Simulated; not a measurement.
# Pr2Ti2S2O5, a composed functional: a self-consistent calculation at fixed positions

Program: an electronic-structure code (development build), plane waves with its own PAW datasets. The cell is a known structure type with other elements put in, then strained and with its atoms displaced. It was generated, and needn't be a real material.

## Input

Lengths are in Å, energies in eV and positions fractional. Keys for the starting density, mixing and convergence are left out.

```yaml
crystal:
  lattice:
    - [-0.010246, 3.861439, -0.02508]
    - [3.872002, -0.010246, 0.005321]
    - [1.914936, 2.000739, -11.470474]
  atoms:
    - { symbol: Pr, position: [0.332908, 0.330627, 0.328293] }
    - { symbol: Pr, position: [0.666393, 0.671256, 0.668019] }
    - { symbol: Ti, position: [0.083163, 0.076037, 0.846018] }
    - { symbol: Ti, position: [0.918418, 0.931806, 0.157376] }
    - { symbol: S, position: [0.208842, 0.210106, 0.595405] }
    - { symbol: S, position: [0.80989, 0.790509, 0.407872] }
    - { symbol: O, position: [0.589797, 0.103643, 0.806676] }
    - { symbol: O, position: [0.103506, 0.605197, 0.807138] }
    - { symbol: O, position: [0.404596, 0.89593, 0.196607] }
    - { symbol: O, position: [0.902581, 0.407529, 0.195608] }
    - { symbol: O, position: [0.001819, 0.006529, 0.998606] }
kpoints:
  mp_grid: { grid: [5, 5, 2], shift: [0.0, 0.5, 0.5] }
magnetization:
  spin_polarized: false
scf:
  occupations: { method: fermi_dirac, width: 0.0443 }
  lower_state_search: "off"
hamiltonian:
  pseudopotentials: { kind: paw }
  xc: { exchange: rpw86, correlation: pbe }
basis:
  ecutwfc: 420
```

## Result

- Free energy: -23744.5021 eV per cell, -2158.5911 eV per atom (its zero depends on the PAW datasets)
- Energy extrapolated to zero smearing: -23744.3644 eV per cell
- Valence electrons: 92
- k-points at the start of the run: 25
- Spin: not polarised

Electrons near each atom are the smooth valence density's integral over a sphere (radii in Å: Pr 1.40, Ti 1.40, S 1.32, O 0.95). The spheres may overlap, only waves up to 11 Å⁻¹ are summed, and the values aren't ionic charges.

| Atom | Electrons |
|---|---|
| Pr 1 | 10.44 |
| Pr 2 | 10.41 |
| Ti 3 | 12.01 |
| Ti 4 | 11.80 |
| S 5 | 5.47 |
| S 6 | 5.47 |
| O 7 | 5.73 |
| O 8 | 5.73 |
| O 9 | 5.74 |
| O 10 | 5.74 |
| O 11 | 5.77 |

Long-wave Fourier components of the smooth valence density, as its integral over the cell times exp(-iG·r), in electrons:

| h k l | d, Å | Re | Im |
|---|---|---|---|
| 0 0 1 | 11.460 | 5.59 | -0.19 |
| 0 0 2 | 5.730 | -25.9 | 0.28 |
| 0 0 3 | 3.820 | -12.6 | 1.64 |
| 0 1 0 | 3.820 | 14.7 | -0.20 |
| 0 1 1 | 3.816 | 14.2 | -0.42 |
| 1 0 1 | 3.816 | 14.7 | -0.79 |
| 1 0 0 | 3.799 | 14.2 | -0.60 |
| 1 0 2 | 3.464 | 15.8 | 0.80 |
| 0 1 -1 | 3.458 | 15.1 | -0.65 |
| 0 1 2 | 3.450 | 14.1 | 0.09 |
| 1 0 -1 | 3.428 | 13.6 | 0.14 |
| 1 0 3 | 2.972 | -5.77 | 0.07 |
| 0 1 -2 | 2.962 | -6.22 | -0.37 |
| 0 1 3 | 2.954 | -6.10 | -0.07 |

This state isn't known to be the ground state.
